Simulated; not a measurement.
# CrO2Cu, r2SCAN +U: a self-consistent calculation at fixed positions

Program: an electronic-structure code (development build), plane waves with its own PAW datasets. The cell is a known structure type with other elements put in, then strained and with its atoms displaced. It was generated, and needn't be a real material.

## Input

Lengths are in Å, energies in eV and positions fractional. Keys for the starting density, mixing and convergence are left out.

```yaml
crystal:
  lattice:
    - [2.834133, 0.09722, 0.060513]
    - [-1.332871, 2.517755, -0.018541]
    - [0.068949, -1.682945, 5.931619]
  atoms:
    - { symbol: Cr, position: [0.504994, 0.998638, 0.5076] }
    - { symbol: O, position: [0.123381, 0.237159, 0.335581] }
    - { symbol: O, position: [0.880059, 0.770719, 0.665559] }
    - { symbol: Cu, position: [0.996234, 0.994743, 0.002308] }
kpoints:
  mp_grid: { grid: [7, 7, 3], shift: [0.5, 0.5, 0.5] }
magnetization:
  spin_polarized: true
scf:
  occupations: { method: fermi_dirac }
hamiltonian:
  pseudopotentials: { kind: paw }
  xc: r2scan
  hubbard:
    projectors: all-electron-ortho-atomic
    sites:
      - { species: Cr, l: d, u_eff: 6.96 }
      - { species: Cu, l: d, u_eff: 2.81 }
      - { species: O, l: p, u_eff: 6.13 }
basis:
  ecutwfc: 500
```

## Result

- Free energy: -11144.2670 eV per cell, -2786.0668 eV per atom (its zero depends on the PAW datasets)
- Energy extrapolated to zero smearing: -11144.2670 eV per cell
- Valence electrons: 45
- k-points at the start of the run: 74
- Spin: collinear
- Total spin moment of the cell: about 3.0 μB

Electrons near each atom are the smooth valence density's integral over a sphere (radii in Å: Cr 1.40, O 0.95, Cu 1.40). The spheres may overlap, only waves up to 11 Å⁻¹ are summed, and the values aren't ionic charges. The spin moments are the program's own, from other spheres that don't overlap.

| Atom | Electrons | Spin moment, μB |
|---|---|---|
| Cr 1 | 14.35 | 2.41 |
| O 2 | 5.93 | -0.03 |
| O 3 | 5.97 | -0.02 |
| Cu 4 | 18.42 | 0.00 |

Long-wave Fourier components of the smooth valence density, as the integral over the cell of the density times exp(-iG·r), in electrons:

| h k l | d, Å | Re | Im |
|---|---|---|---|
| 0 0 1 | 5.935 | -0.45 | 0.33 |
| 0 0 2 | 2.968 | 19.1 | -1.25 |
| 1 0 0 | 2.538 | 11.1 | 0.52 |
| 0 1 -1 | 2.533 | 11.7 | 0.03 |
| 0 1 0 | 2.467 | 22.0 | 0.49 |
| 1 0 -1 | 2.424 | 22.7 | 0.60 |
| 1 -1 0 | 2.377 | 11.0 | 0.26 |
| 1 -1 1 | 2.344 | 21.6 | -0.95 |
| 1 0 1 | 2.252 | 12.9 | -0.37 |
| 0 1 -2 | 2.214 | 13.0 | 1.64 |
| 1 -1 -1 | 2.090 | 12.5 | 0.00 |
| 0 1 1 | 2.087 | -1.00 | 0.66 |
| 1 0 -2 | 2.033 | -1.13 | 0.20 |
| 1 -1 2 | 2.026 | -0.90 | 0.41 |

This state isn't known to be the ground state.
